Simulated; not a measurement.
# S8Au2Sb2, a composed functional: a self-consistent calculation at fixed positions

Program: an electronic-structure code (development build), plane waves with its own PAW datasets. The cell is a known structure type with other elements put in, at an estimated volume. It was generated, and needn't be a real material.

## Input

Lengths are in Å, energies in eV and positions fractional. Keys for the starting density, mixing and convergence are left out.

```yaml
crystal:
  lattice:
    - [6.099054, 0.0, 0.0]
    - [1.339307, 7.081301, 0.0]
    - [0.351024, 1.673859, 8.170682]
  atoms:
    - { symbol: S, position: [0.4193, 0.2515, 0.3655] }
    - { symbol: S, position: [0.5807, 0.7485, 0.6345] }
    - { symbol: S, position: [0.0459, 0.024, 0.7058] }
    - { symbol: S, position: [0.9541, 0.976, 0.2942] }
    - { symbol: S, position: [0.1641, 0.5255, 0.668] }
    - { symbol: S, position: [0.8359, 0.4745, 0.332] }
    - { symbol: Au, position: [0.0, 0.0, 0.0] }
    - { symbol: Au, position: [0.5, 0.5, 0.5] }
    - { symbol: S, position: [0.7172, 0.2905, 0.985] }
    - { symbol: S, position: [0.2828, 0.7095, 0.015] }
    - { symbol: Sb, position: [0.7331, 0.2487, 0.2456] }
    - { symbol: Sb, position: [0.2669, 0.7513, 0.7544] }
kpoints:
  mp_grid: { grid: [3, 3, 3], shift: [0.0, 0.0, 0.0] }
magnetization:
  spin_polarized: false
scf:
  occupations: { method: fermi_dirac }
  lower_state_search: "off"
hamiltonian:
  pseudopotentials: { kind: paw }
  xc:
    exchange: { pbe: { weight: 1.0, kappa: 0.575, mu: 0.1318 } }
    correlation: { pbe: { weight: 1.0, beta: 0.0744 } }
basis:
  ecutwfc: 420
```

## Result

- Free energy: -45846.2299 eV per cell, -3820.5192 eV per atom (its zero depends on the PAW datasets)
- Energy extrapolated to zero smearing: -45846.2266 eV per cell
- Valence electrons: 116
- k-points at the start of the run: 14
- Spin: not polarised

Electrons near each atom are the smooth valence density's integral over a sphere (radii in Å: S 1.32, Au 1.40, Sb 1.40). The spheres may overlap, only waves up to 11 Å⁻¹ are summed, and the values aren't ionic charges.

| Atom | Electrons |
|---|---|
| S 1 | 5.51 |
| S 2 | 5.51 |
| S 3 | 5.48 |
| S 4 | 5.48 |
| S 5 | 5.52 |
| S 6 | 5.52 |
| Au 7 | 17.88 |
| Au 8 | 17.89 |
| S 9 | 5.48 |
| S 10 | 5.48 |
| Sb 11 | 14.21 |
| Sb 12 | 14.21 |

Long-wave Fourier components of the smooth valence density, as its integral over the cell times exp(-iG·r), in electrons:

| h k l | d, Å | Re | Im |
|---|---|---|---|
| 0 0 1 | 8.171 | -3.90 | 0.00 |
| 0 1 0 | 6.937 | -2.45 | 0.00 |
| 1 0 0 | 5.993 | 1.12 | 0.00 |
| 0 1 1 | 5.905 | 1.20 | 0.00 |
| 1 1 0 | 5.006 | 64.1 | 0.00 |
| 1 0 1 | 4.842 | 58.0 | 0.00 |
| 0 1 -1 | 4.831 | 59.7 | 0.00 |
| 1 0 -1 | 4.823 | 1.42 | 0.00 |
| 1 1 1 | 4.582 | 15.8 | 0.00 |
| 1 -1 0 | 4.176 | 6.82 | 0.00 |
| 0 0 2 | 4.085 | 3.30 | 0.00 |
| 1 1 -1 | 4.012 | 5.49 | 0.00 |
| 1 -1 -1 | 3.910 | 1.24 | 0.00 |
| 0 1 2 | 3.877 | 3.54 | 0.00 |

This state isn't known to be the ground state.
